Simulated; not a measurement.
# O6Se2Ag6N2, PBE: a self-consistent calculation at fixed positions

Program: an electronic-structure code (development build), plane waves with its own PAW datasets. The cell is strained, with displaced atoms. It was generated, and needn't be a real material.

## Input

Lengths are in Å, energies in eV and positions fractional. Keys for the starting density, mixing and convergence are left out.

```yaml
crystal:
  lattice:
    - [4.297146, 2.504344, 3.821255]
    - [-4.217163, 2.411758, 3.791645]
    - [-0.040191, -4.855863, 3.767631]
  atoms:
    - { symbol: O, position: [0.183496, 0.134734, 0.845735] }
    - { symbol: O, position: [0.849175, 0.185682, 0.138072] }
    - { symbol: O, position: [0.140828, 0.850155, 0.182106] }
    - { symbol: O, position: [0.342322, 0.638935, 0.683425] }
    - { symbol: O, position: [0.636176, 0.679551, 0.353378] }
    - { symbol: O, position: [0.689283, 0.349555, 0.640935] }
    - { symbol: Se, position: [0.997074, 0.996367, 0.001294] }
    - { symbol: Se, position: [0.501109, 0.499667, 0.497238] }
    - { symbol: Ag, position: [0.983566, 0.834912, 0.520531] }
    - { symbol: Ag, position: [0.520029, 0.978036, 0.833841] }
    - { symbol: Ag, position: [0.831717, 0.522191, 0.986549] }
    - { symbol: Ag, position: [0.022411, 0.335683, 0.489878] }
    - { symbol: Ag, position: [0.331638, 0.484849, 0.018689] }
    - { symbol: Ag, position: [0.479247, 0.016171, 0.337396] }
    - { symbol: "N", position: [0.854636, 0.860534, 0.855885] }
    - { symbol: "N", position: [0.35474, 0.354574, 0.356015] }
kpoints:
  mp_grid: { grid: [3, 3, 3], shift: [0.0, 0.0, 0.5] }
magnetization:
  spin_polarized: false
scf:
  occupations: { method: fermi_dirac }
  lower_state_search: "off"
hamiltonian:
  pseudopotentials: { kind: paw }
  xc: pbe
basis:
  ecutwfc: 420
```

## Result

- Free energy: -60638.5517 eV per cell, -3789.9095 eV per atom (its zero depends on the PAW datasets)
- Energy extrapolated to zero smearing: -60638.5500 eV per cell
- Valence electrons: 192
- k-points at the start of the run: 14
- Spin: not polarised

Electrons near each atom are the smooth valence density's integral over a sphere (radii in Å: O 0.95, Se 1.40, Ag 1.40, N 1.02). The spheres may overlap, only waves up to 11 Å⁻¹ are summed, and the values aren't ionic charges.

| Atom | Electrons |
|---|---|
| O 1 | 5.71 |
| O 2 | 5.73 |
| O 3 | 5.77 |
| O 4 | 5.70 |
| O 5 | 5.81 |
| O 6 | 5.71 |
| Se 7 | 18.01 |
| Se 8 | 17.93 |
| Ag 9 | 17.96 |
| Ag 10 | 17.96 |
| Ag 11 | 17.98 |
| Ag 12 | 17.95 |
| Ag 13 | 17.99 |
| Ag 14 | 17.96 |
| N 15 | 5.19 |
| N 16 | 5.12 |

Long-wave Fourier components of the smooth valence density, as its integral over the cell times exp(-iG·r), in electrons:

| h k l | d, Å | Re | Im |
|---|---|---|---|
| 1 0 0 | 6.252 | 0.29 | -0.53 |
| 0 1 0 | 6.136 | -0.02 | 1.55 |
| 0 0 1 | 6.123 | -0.41 | 0.65 |
| 1 1 0 | 4.514 | 2.49 | 0.94 |
| 0 1 1 | 4.493 | 2.71 | 2.95 |
| 1 0 1 | 4.486 | 2.62 | 3.21 |
| 1 0 -1 | 4.271 | 12.1 | 0.07 |
| 1 -1 0 | 4.256 | 11.8 | 0.41 |
| 0 1 -1 | 4.191 | 11.4 | 0.36 |
| 1 1 1 | 3.793 | 0.51 | 0.17 |
| 1 -1 -1 | 3.519 | 1.42 | 0.66 |
| 1 1 -1 | 3.492 | 0.83 | 1.19 |
| 1 -1 1 | 3.471 | -1.01 | -0.26 |
| 2 0 0 | 3.126 | 45.7 | 21.4 |

This state isn't known to be the ground state.
